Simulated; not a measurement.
# HgCu2I4, a composed functional: a self-consistent calculation at fixed positions

Program: an electronic-structure code (development build), plane waves with its own PAW datasets. The cell is disordered. It was generated, and needn't be a real material.

## Input

Lengths are in Å, energies in eV and positions fractional. Keys for the starting density, mixing and convergence are left out.

```yaml
crystal:
  lattice:
    - [6.264492, 0.90786, -0.531712]
    - [1.449005, 6.927693, -0.267957]
    - [-1.439284, -0.167078, 5.626821]
  atoms:
    - { symbol: Hg, position: [0.290396, 0.795492, 0.145466] }
    - { symbol: Cu, position: [0.679496, 0.009126, 0.383124] }
    - { symbol: Cu, position: [0.829115, 0.51743, 0.361799] }
    - { symbol: I, position: [0.771949, 0.760906, 0.861835] }
    - { symbol: I, position: [0.221069, 0.357674, 0.07701] }
    - { symbol: I, position: [0.501022, 0.420484, 0.716528] }
    - { symbol: I, position: [0.20955, 0.014415, 0.646453] }
kpoints:
  mp_grid: { grid: [3, 3, 4], shift: [0.0, 0.5, 0.0] }
magnetization:
  spin_polarized: false
scf:
  occupations: { method: fermi_dirac, width: 0.0365 }
  lower_state_search: "off"
hamiltonian:
  pseudopotentials: { kind: paw }
  xc: { exchange: rpw86, correlation: pbe }
basis:
  ecutwfc: 420
```

## Result

- Free energy: -57460.5334 eV per cell, -8208.6476 eV per atom (its zero depends on the PAW datasets)
- Energy extrapolated to zero smearing: -57460.5145 eV per cell
- Valence electrons: 126
- k-points at the start of the run: 19
- Spin: not polarised

Electrons near each atom are the smooth valence density's integral over a sphere (radii in Å: Hg 1.40, Cu 1.40, I 1.40). The spheres may overlap, only waves up to 11 Å⁻¹ are summed, and the values aren't ionic charges.

| Atom | Electrons |
|---|---|
| Hg 1 | 18.41 |
| Cu 2 | 17.88 |
| Cu 3 | 17.85 |
| I 4 | 14.98 |
| I 5 | 14.98 |
| I 6 | 15.00 |
| I 7 | 14.98 |

Long-wave Fourier components of the smooth valence density, as the integral over the cell of the density times exp(-iG·r), in electrons:

| h k l | d, Å | Re | Im |
|---|---|---|---|
| 0 1 0 | 6.649 | -1.48 | 12.8 |
| 1 0 0 | 5.668 | -9.72 | 0.57 |
| 0 0 1 | 5.486 | -3.43 | -8.82 |
| 1 1 0 | 5.242 | -13.1 | -4.49 |
| 1 0 -1 | 4.747 | -1.11 | -17.4 |
| 1 1 -1 | 4.494 | -1.56 | -3.10 |
| 0 1 -1 | 4.236 | -15.9 | 8.47 |
| 0 1 1 | 4.227 | -5.67 | 11.5 |
| 1 -1 0 | 3.750 | 5.97 | -9.99 |
| 1 0 1 | 3.443 | 5.39 | -30.0 |
| 1 -1 -1 | 3.441 | -6.02 | -24.5 |
| 1 2 0 | 3.392 | 17.1 | 8.48 |
| 1 1 1 | 3.338 | -3.10 | 13.4 |
| 0 2 0 | 3.324 | 22.0 | 21.7 |

This state isn't known to be the ground state.
